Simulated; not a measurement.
# N6Mg6B2, a composed functional: a self-consistent calculation at fixed positions

Program: an electronic-structure code (development build), plane waves with its own PAW datasets. The cell is a known structure type with other elements put in, at an estimated volume, with no exact symmetry. It was generated, and needn't be a real material.

## Input

Lengths are in Å, energies in eV and positions fractional. Keys for the starting density, mixing and convergence are left out.

```yaml
crystal:
  lattice:
    - [1.77153464, 2.98973078, 0.02921251]
    - [-1.73519988, 2.96875833, 0.028517]
    - [0.00314532, 0.15078605, 15.20993531]
  atoms:
    - { symbol: "N", position: [0.354209, 0.334415, 0.245814] }
    - { symbol: "N", position: [0.656507, 0.655994, 0.748303] }
    - { symbol: "N", position: [0.993306, 0.002378, 0.081221] }
    - { symbol: "N", position: [0.010376, 0.010083, 0.58109] }
    - { symbol: "N", position: [0.018717, 0.980425, 0.413424] }
    - { symbol: "N", position: [0.008, 0.006511, 0.915587] }
    - { symbol: Mg, position: [0.341513, 0.317076, 0.119102] }
    - { symbol: Mg, position: [0.656648, 0.673379, 0.619003] }
    - { symbol: Mg, position: [0.342125, 0.32015, 0.374595] }
    - { symbol: Mg, position: [0.669455, 0.653076, 0.87655] }
    - { symbol: Mg, position: [0.971861, 0.991939, 0.254307] }
    - { symbol: Mg, position: [0.99927, 0.997833, 0.74875] }
    - { symbol: B, position: [0.996636, 0.013064, 0.998654] }
    - { symbol: B, position: [0.973127, 0.029464, 0.50219] }
kpoints:
  mp_grid: { grid: [6, 6, 2], shift: [0.0, 0.5, 0.0] }
magnetization:
  spin_polarized: false
scf:
  occupations: { method: fermi_dirac }
  lower_state_search: "off"
hamiltonian:
  pseudopotentials: { kind: paw }
  xc: { exchange: { b88: 0.22, rpbe: 0.78 }, correlation: vwn5 }
basis:
  ecutwfc: 420
```

## Result

- Free energy: -14319.0904 eV per cell, -1022.7922 eV per atom (its zero depends on the PAW datasets)
- Energy extrapolated to zero smearing: -14319.0903 eV per cell
- Valence electrons: 96
- k-points at the start of the run: 36
- Spin: not polarised

Electrons near each atom are the smooth valence density's integral over a sphere (radii in Å: N 1.02, Mg 1.40, B 1.15). The spheres may overlap, only waves up to 11 Å⁻¹ are summed, and the values aren't ionic charges.

| Atom | Electrons |
|---|---|
| N 1 | 5.13 |
| N 2 | 5.12 |
| N 3 | 5.39 |
| N 4 | 5.46 |
| N 5 | 5.25 |
| N 6 | 5.38 |
| Mg 7 | 9.73 |
| Mg 8 | 9.69 |
| Mg 9 | 9.76 |
| Mg 10 | 9.72 |
| Mg 11 | 9.81 |
| Mg 12 | 9.74 |
| B 13 | 5.10 |
| B 14 | 4.94 |

Long-wave Fourier components of the smooth valence density, as its integral over the cell times exp(-iG·r), in electrons:

| h k l | d, Å | Re | Im |
|---|---|---|---|
| 0 0 1 | 15.208 | -0.13 | -0.10 |
| 0 0 2 | 7.604 | -12.2 | 0.30 |
| 0 0 3 | 5.069 | 1.07 | 0.30 |
| 0 0 4 | 3.802 | -11.7 | -2.51 |
| 0 0 5 | 3.042 | -1.20 | 0.78 |
| 1 0 0 | 3.038 | 11.9 | 1.20 |
| 0 1 0 | 3.006 | 14.1 | -0.80 |
| 1 0 1 | 2.985 | -21.3 | 0.80 |
| 1 1 0 | 2.979 | 14.1 | 0.36 |
| 1 0 -1 | 2.973 | 21.5 | -0.49 |
| 0 1 1 | 2.954 | -23.5 | -2.14 |
| 0 1 -1 | 2.944 | 22.2 | 0.08 |
| 1 1 1 | 2.934 | 25.5 | 1.20 |
| 1 1 -1 | 2.912 | -25.6 | -0.55 |

This state isn't known to be the ground state.
